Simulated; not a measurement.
# YCo2Si2, ωPBEh: a self-consistent calculation at fixed positions

Program: an electronic-structure code (development build), plane waves with its own PAW datasets. The cell is a known structure type with other elements put in, then strained and with its atoms displaced. It was generated, and needn't be a real material.

## Input

Lengths are in Å, energies in eV and positions fractional. Keys for the starting density, mixing and convergence are left out.

```yaml
crystal:
  lattice:
    - [-0.02337, 3.938853, -0.024531]
    - [3.982465, -0.02337, 0.011197]
    - [1.965855, 1.987739, -4.928587]
  atoms:
    - { symbol: "Y", position: [0.01285, 0.008174, 0.989478] }
    - { symbol: Co, position: [0.755382, 0.253712, 0.493469] }
    - { symbol: Co, position: [0.216883, 0.755381, 0.507859] }
    - { symbol: Si, position: [0.385155, 0.38457, 0.250235] }
    - { symbol: Si, position: [0.619535, 0.627919, 0.754383] }
kpoints:
  mp_grid: { grid: [3, 3, 2], shift: [0, 0, 0] }
magnetization:
  spin_polarized: false
scf:
  occupations: { method: fermi_dirac }
hamiltonian:
  pseudopotentials: { kind: paw }
  xc: wpbeh
basis:
  ecutwfc: 420
```

## Result

The hybrid ran on the mesh above. Its free energy and density were then corrected to a 5×5×4 mesh, by adding the change that a PBE run showed between the two meshes.

- Free energy: -15376.1338 eV per cell, -3075.2268 eV per atom (its zero depends on the PAW datasets)
- Valence electrons: 53
- k-points at the start of the run: 10
- Spin: not polarised

Electrons near each atom are the smooth valence density's integral over a sphere (radii in Å: Y 1.40, Co 1.39, Si 1.40). The spheres may overlap, only waves up to 11 Å⁻¹ are summed, and the values aren't ionic charges.

| Atom | Electrons |
|---|---|
| Y 1 | 8.84 |
| Co 2 | 16.96 |
| Co 3 | 16.97 |
| Si 4 | 3.69 |
| Si 5 | 3.73 |

Long-wave Fourier components of the smooth valence density, as its integral over the cell times exp(-iG·r), in electrons:

| h k l | d, Å | Re | Im |
|---|---|---|---|
| 0 0 1 | 4.922 | -22.2 | 0.66 |
| 0 1 0 | 3.699 | 4.10 | -0.23 |
| 0 1 1 | 3.684 | 2.62 | 0.27 |
| 1 0 1 | 3.672 | 2.00 | -0.21 |
| 1 0 0 | 3.641 | 7.21 | -0.18 |
| 1 -1 0 | 2.817 | -17.6 | -2.92 |
| 1 1 1 | 2.784 | -17.9 | -1.77 |
| 0 1 -1 | 2.539 | 5.87 | -0.54 |
| 1 0 2 | 2.536 | 5.70 | 0.22 |
| 0 1 2 | 2.526 | 7.12 | 0.20 |
| 1 0 -1 | 2.506 | 1.00 | -0.97 |
| 0 0 2 | 2.461 | 25.1 | 0.37 |
| 1 -1 1 | 2.458 | 26.2 | 2.65 |
| 1 -1 -1 | 2.432 | 25.7 | 2.27 |

This state isn't known to be the ground state.
